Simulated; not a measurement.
# Sn3Rh3Ho3, PBE: a self-consistent calculation at fixed positions

Program: an electronic-structure code (development build), plane waves with its own PAW datasets. The cell is strained, with displaced atoms. It was generated, and needn't be a real material.

## Input

Lengths are in Å, energies in eV and positions fractional. Keys for the starting density, mixing and convergence are left out.

```yaml
crystal:
  lattice:
    - [3.801637, 6.658765, 0.000678]
    - [-3.81821, 6.668334, 0.01188]
    - [-0.005599, 0.003624, 3.787723]
  atoms:
    - { symbol: Sn, position: [0.741417, 0.255992, 0.50709] }
    - { symbol: Sn, position: [0.254955, 0.007457, 0.487211] }
    - { symbol: Sn, position: [0.005453, 0.738409, 0.508921] }
    - { symbol: Rh, position: [0.99907, 0.999975, 0.991923] }
    - { symbol: Ho, position: [0.392738, 0.611035, 0.0122] }
    - { symbol: Ho, position: [0.586453, 0.007012, 0.029198] }
    - { symbol: Ho, position: [0.00825, 0.396487, 0.976312] }
    - { symbol: Rh, position: [0.332968, 0.340888, 0.498701] }
    - { symbol: Rh, position: [0.669119, 0.65781, 0.501954] }
kpoints:
  mp_grid: { grid: [3, 3, 5], shift: [0.0, 0.0, 0.0] }
magnetization:
  spin_polarized: false
scf:
  occupations: { method: fermi_dirac }
  lower_state_search: "off"
hamiltonian:
  pseudopotentials: { kind: paw }
  xc: pbe
basis:
  ecutwfc: 420
```

## Result

- Free energy: -71239.1959 eV per cell, -7915.4662 eV per atom (its zero depends on the PAW datasets)
- Energy extrapolated to zero smearing: -71238.1582 eV per cell
- Valence electrons: 156
- k-points at the start of the run: 23
- Spin: not polarised

Electrons near each atom are the smooth valence density's integral over a sphere (radii in Å: Sn 1.40, Rh 1.40, Ho 1.40). The spheres may overlap, only waves up to 11 Å⁻¹ are summed, and the values aren't ionic charges.

| Atom | Electrons |
|---|---|
| Sn 1 | 12.36 |
| Sn 2 | 12.38 |
| Sn 3 | 12.37 |
| Rh 4 | 16.40 |
| Ho 5 | 19.00 |
| Ho 6 | 18.98 |
| Ho 7 | 19.00 |
| Rh 8 | 16.25 |
| Rh 9 | 16.20 |

Long-wave Fourier components of the smooth valence density, as its integral over the cell times exp(-iG·r), in electrons:

| h k l | d, Å | Re | Im |
|---|---|---|---|
| 1 1 0 | 6.663 | -0.42 | -0.28 |
| 0 1 0 | 6.622 | -1.07 | -0.80 |
| 1 0 0 | 6.608 | -0.58 | -3.24 |
| 1 2 0 | 3.842 | 7.54 | 14.0 |
| 2 1 0 | 3.834 | 8.60 | -11.3 |
| 1 -1 0 | 3.810 | 4.92 | 12.4 |
| 0 0 1 | 3.788 | 4.47 | -0.83 |
| 2 2 0 | 3.332 | 14.9 | 0.64 |
| 0 2 0 | 3.311 | 14.1 | -3.10 |
| 2 0 0 | 3.304 | 15.1 | -0.90 |
| 1 1 1 | 3.296 | 6.99 | -0.34 |
| 0 1 1 | 3.293 | 9.76 | -3.21 |
| 1 1 -1 | 3.290 | 3.69 | -0.97 |
| 1 0 -1 | 3.288 | 6.34 | -8.42 |

This state isn't known to be the ground state.
